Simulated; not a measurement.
# Dy2Ge6, PBE: a self-consistent calculation at fixed positions

Program: an electronic-structure code (development build), plane waves with its own PAW datasets. The cell is strained, with displaced atoms. It was generated, and needn't be a real material.

## Input

Lengths are in Å, energies in eV and positions fractional. Keys for the starting density, mixing and convergence are left out.

```yaml
crystal:
  lattice:
    - [3.985398, 0.165106, -0.116225]
    - [1.569518, -10.318821, -0.122811]
    - [0.112688, -0.024474, -3.772109]
  atoms:
    - { symbol: Dy, position: [0.386802, 0.181372, 0.819907], spin: 5.0 }
    - { symbol: Dy, position: [0.609928, 0.833672, 0.256647], spin: 5.0 }
    - { symbol: Ge, position: [0.032378, 0.905574, 0.720291] }
    - { symbol: Ge, position: [0.991515, 0.078613, 0.242625] }
    - { symbol: Ge, position: [0.793231, 0.386039, 0.802659] }
    - { symbol: Ge, position: [0.182891, 0.618247, 0.21177] }
    - { symbol: Ge, position: [0.690453, 0.599268, 0.759394] }
    - { symbol: Ge, position: [0.300251, 0.39444, 0.251665] }
kpoints:
  mp_grid: { grid: [5, 2, 5], shift: [0.5, 0.0, 0.5] }
magnetization:
  spin_polarized: true
scf:
  occupations: { method: fermi_dirac }
hamiltonian:
  pseudopotentials: { kind: paw }
  xc: pbe
basis:
  ecutwfc: 420
```

## Result

- Free energy: -46982.0228 eV per cell, -5872.7528 eV per atom (its zero depends on the PAW datasets)
- Energy extrapolated to zero smearing: -46981.8419 eV per cell
- Valence electrons: 124
- k-points at the start of the run: 26
- Spin: collinear
- Total spin moment of the cell: about 9.5 μB

Electrons near each atom are the smooth valence density's integral over a sphere (radii in Å: Dy 1.40, Ge 1.40). The spheres may overlap, only waves up to 11 Å⁻¹ are summed, and the values aren't ionic charges. The spin moments are the program's own, from other spheres that don't overlap.

| Atom | Electrons | Spin moment, μB |
|---|---|---|
| Dy 1 | 18.03 | 4.69 |
| Dy 2 | 17.98 | 4.72 |
| Ge 3 | 13.13 | -0.01 |
| Ge 4 | 13.14 | -0.01 |
| Ge 5 | 13.20 | -0.01 |
| Ge 6 | 13.05 | -0.01 |
| Ge 7 | 13.12 | -0.01 |
| Ge 8 | 13.11 | -0.01 |

Long-wave Fourier components of the smooth valence density, as its integral over the cell times exp(-iG·r), in electrons:

| h k l | d, Å | Re | Im |
|---|---|---|---|
| 0 1 0 | 10.374 | -1.05 | 0.16 |
| 0 2 0 | 5.187 | 1.53 | 3.15 |
| 1 0 0 | 3.960 | -0.78 | -1.54 |
| 1 1 0 | 3.841 | -5.35 | 0.68 |
| 0 0 1 | 3.767 | 10.7 | -1.83 |
| 1 -1 0 | 3.573 | 21.9 | -3.19 |
| 0 1 1 | 3.559 | 9.79 | -10.1 |
| 0 1 -1 | 3.522 | -17.4 | -4.76 |
| 0 3 0 | 3.458 | -8.92 | 3.66 |
| 1 2 0 | 3.326 | 7.52 | 0.73 |
| 0 2 1 | 3.072 | -0.22 | -8.27 |
| 0 2 -1 | 3.025 | -5.52 | -4.70 |
| 1 -2 0 | 2.995 | 30.2 | 3.52 |
| 1 0 1 | 2.810 | -20.4 | -2.97 |

This state isn't known to be the ground state. An open f shell has many self-consistent states, and a run often ends in a higher one.
